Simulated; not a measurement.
# ScRh3, PBE: a self-consistent calculation at fixed positions

Program: an electronic-structure code (development build), plane waves with its own PAW datasets. The cell matches entry 1523573 of the Crystallography Open Database, at 1.033 times its volume per atom.

## Input

Lengths are in Å, energies in eV and positions fractional. Keys for the starting density, mixing and convergence are left out.

```yaml
crystal:
  lattice:
    - [3.951468, 0.0, 0.0]
    - [0.0, 3.951468, 0.0]
    - [0.0, 0.0, 3.951468]
  atoms:
    - { symbol: Sc, position: [0.0, 0.0, 0.0] }
    - { symbol: Rh, position: [0.0, 0.5, 0.5] }
    - { symbol: Rh, position: [0.5, 0.0, 0.5] }
    - { symbol: Rh, position: [0.5, 0.5, 0.0] }
kpoints:
  mp_grid: { grid: [5, 5, 5], shift: [0.0, 0.0, 0.0] }
magnetization:
  spin_polarized: false
scf:
  occupations: { method: methfessel_paxton, width: 0.0514 }
  lower_state_search: "off"
hamiltonian:
  pseudopotentials: { kind: paw }
  xc: pbe
basis:
  ecutwfc: 420
```

## Result

- Free energy: -21346.8479 eV per cell, -5336.7120 eV per atom (its zero depends on the PAW datasets)
- Energy extrapolated to zero smearing: -21346.8478 eV per cell
- Valence electrons: 62
- k-points at the start of the run: 10
- Spin: not polarised

Electrons near each atom are the smooth valence density's integral over a sphere (radii in Å: Sc 1.40, Rh 1.40). The spheres may overlap, only waves up to 11 Å⁻¹ are summed, and the values aren't ionic charges.

| Atom | Electrons |
|---|---|
| Sc 1 | 9.82 |
| Rh 2 | 16.29 |
| Rh 3 | 16.29 |
| Rh 4 | 16.29 |

Long-wave Fourier components of the smooth valence density, as its integral over the cell times exp(-iG·r), in electrons:

| h k l | d, Å | Re | Im |
|---|---|---|---|
| 0 0 1 | 3.951 | -5.13 | 0.00 |
| 0 1 0 | 3.951 | -5.13 | 0.00 |
| 1 0 0 | 3.951 | -5.13 | 0.00 |
| 0 1 1 | 2.794 | -4.11 | 0.00 |
| 0 1 -1 | 2.794 | -4.11 | 0.00 |
| 1 0 1 | 2.794 | -4.11 | 0.00 |
| 1 0 -1 | 2.794 | -4.11 | 0.00 |
| 1 1 0 | 2.794 | -4.11 | 0.00 |
| 1 -1 0 | 2.794 | -4.11 | 0.00 |
| 1 1 1 | 2.281 | 28.8 | 0.00 |
| 1 1 -1 | 2.281 | 28.8 | 0.00 |
| 1 -1 1 | 2.281 | 28.8 | 0.00 |
| 1 -1 -1 | 2.281 | 28.8 | 0.00 |
| 0 0 2 | 1.976 | 23.6 | 0.00 |

This state isn't known to be the ground state.
